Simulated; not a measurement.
# SeH2, a composed functional: a self-consistent calculation at fixed positions

Program: an electronic-structure code (development build), plane waves with its own PAW datasets. The cell matches entry 1539478 of the Crystallography Open Database, at 0.982 times its volume per atom.

## Input

Lengths are in Å, energies in eV and positions fractional. Keys for the starting density, mixing and convergence are left out.

```yaml
crystal:
  lattice:
    - [0.0, 2.99404729, 2.99404729]
    - [2.99404729, 0.0, 2.99404729]
    - [2.99404729, 2.99404729, 0.0]
  atoms:
    - { symbol: Se, position: [0.0, 0.0, 0.0] }
    - { symbol: H, position: [0.25, 0.25, 0.25] }
    - { symbol: H, position: [0.75, 0.75, 0.75] }
kpoints:
  mp_grid: { grid: [5, 5, 5], shift: [0.0, 0.0, 0.0] }
magnetization:
  spin_polarized: false
scf:
  occupations: { method: fermi_dirac, width: 0.0602 }
  lower_state_search: "off"
hamiltonian:
  pseudopotentials: { kind: paw }
  xc: { exchange: { b88: 0.28, rpw86: 0.72 }, correlation: vwn5 }
basis:
  ecutwfc: 420
```

## Result

- Free energy: -5564.4315 eV per cell, -1854.8105 eV per atom (its zero depends on the PAW datasets)
- Energy extrapolated to zero smearing: -5564.4121 eV per cell
- Valence electrons: 18
- k-points at the start of the run: 10
- Spin: not polarised

Electrons near each atom are the smooth valence density's integral over a sphere (radii in Å: Se 1.40, H 0.66). The spheres may overlap, only waves up to 11 Å⁻¹ are summed, and the values aren't ionic charges.

| Atom | Electrons |
|---|---|
| Se 1 | 14.51 |
| H 2 | 0.45 |
| H 3 | 0.45 |

Long-wave Fourier components of the smooth valence density, as its integral over the cell times exp(-iG·r), in electrons:

| h k l | d, Å | Re | Im |
|---|---|---|---|
| 0 1 0 | 3.457 | 11.7 | 0.00 |
| 1 0 0 | 3.457 | 11.7 | 0.00 |
| 1 1 1 | 3.457 | 11.7 | 0.00 |
| 0 0 1 | 3.457 | 11.7 | 0.00 |
| 0 1 1 | 2.994 | 9.56 | 0.00 |
| 1 0 1 | 2.994 | 9.56 | 0.00 |
| 1 1 0 | 2.994 | 9.56 | 0.00 |
| 1 1 2 | 2.117 | 8.98 | 0.00 |
| 1 -1 0 | 2.117 | 8.98 | 0.00 |
| 0 1 -1 | 2.117 | 8.98 | 0.00 |
| 1 0 -1 | 2.117 | 8.98 | 0.00 |
| 1 2 1 | 2.117 | 8.98 | 0.00 |
| 2 1 1 | 2.117 | 8.98 | 0.00 |
| 0 2 1 | 1.806 | 7.02 | 0.00 |

This state isn't known to be the ground state.
